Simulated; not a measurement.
# AlZnF4, PBE: a self-consistent calculation at fixed positions

Program: an electronic-structure code (development build), plane waves with its own PAW datasets. The cell is a known structure type with other elements put in, at an estimated volume. It was generated, and needn't be a real material.

## Input

Lengths are in Å, energies in eV and positions fractional. Keys for the starting density, mixing and convergence are left out.

```yaml
crystal:
  lattice:
    - [4.056161, 0.0, 0.0]
    - [0.0, 2.648447, 0.0]
    - [0.193497, 0.0, 4.26103]
  atoms:
    - { symbol: Al, position: [0.0, 0.0, 0.0] }
    - { symbol: Zn, position: [0.5, 0.5, 0.5] }
    - { symbol: F, position: [0.69, 0.0, 0.33] }
    - { symbol: F, position: [0.31, 0.0, 0.67] }
    - { symbol: F, position: [0.774, 0.5, 0.814] }
    - { symbol: F, position: [0.226, 0.5, 0.186] }
kpoints:
  mp_grid: { grid: [5, 7, 4], shift: [0.5, 0.0, 0.0] }
magnetization:
  spin_polarized: false
scf:
  occupations: { method: fermi_dirac, width: 0.0258 }
  lower_state_search: "off"
hamiltonian:
  pseudopotentials: { kind: paw }
  xc: pbe
basis:
  ecutwfc: 420
```

## Result

- Free energy: -7083.2350 eV per cell, -1180.5392 eV per atom (its zero depends on the PAW datasets)
- Energy extrapolated to zero smearing: -7083.2331 eV per cell
- Valence electrons: 43
- k-points at the start of the run: 44
- Spin: not polarised

Electrons near each atom are the smooth valence density's integral over a sphere (radii in Å: Al 1.40, Zn 1.40, F 0.96). The spheres may overlap, only waves up to 11 Å⁻¹ are summed, and the values aren't ionic charges.

| Atom | Electrons |
|---|---|
| Al 1 | 4.75 |
| Zn 2 | 16.03 |
| F 3 | 7.09 |
| F 4 | 7.09 |
| F 5 | 6.95 |
| F 6 | 6.95 |

Long-wave Fourier components of the smooth valence density, as its integral over the cell times exp(-iG·r), in electrons:

| h k l | d, Å | Re | Im |
|---|---|---|---|
| 0 0 1 | 4.261 | -9.66 | 0.00 |
| 1 0 0 | 4.052 | -11.1 | 0.00 |
| 1 0 1 | 3.005 | 10.5 | 0.00 |
| 1 0 -1 | 2.872 | 12.1 | 0.00 |
| 0 1 0 | 2.648 | -7.65 | 0.00 |
| 0 1 1 | 2.249 | -0.72 | 0.00 |
| 0 1 -1 | 2.249 | -0.72 | 0.00 |
| 1 1 0 | 2.217 | 2.44 | 0.00 |
| 1 -1 0 | 2.217 | 2.44 | 0.00 |
| 0 0 2 | 2.131 | -3.68 | 0.00 |
| 2 0 0 | 2.026 | -7.17 | 0.00 |
| 1 1 1 | 1.987 | 8.17 | 0.00 |
| 1 -1 1 | 1.987 | 8.17 | 0.00 |
| 1 1 -1 | 1.947 | -19.1 | 0.00 |

This state isn't known to be the ground state.
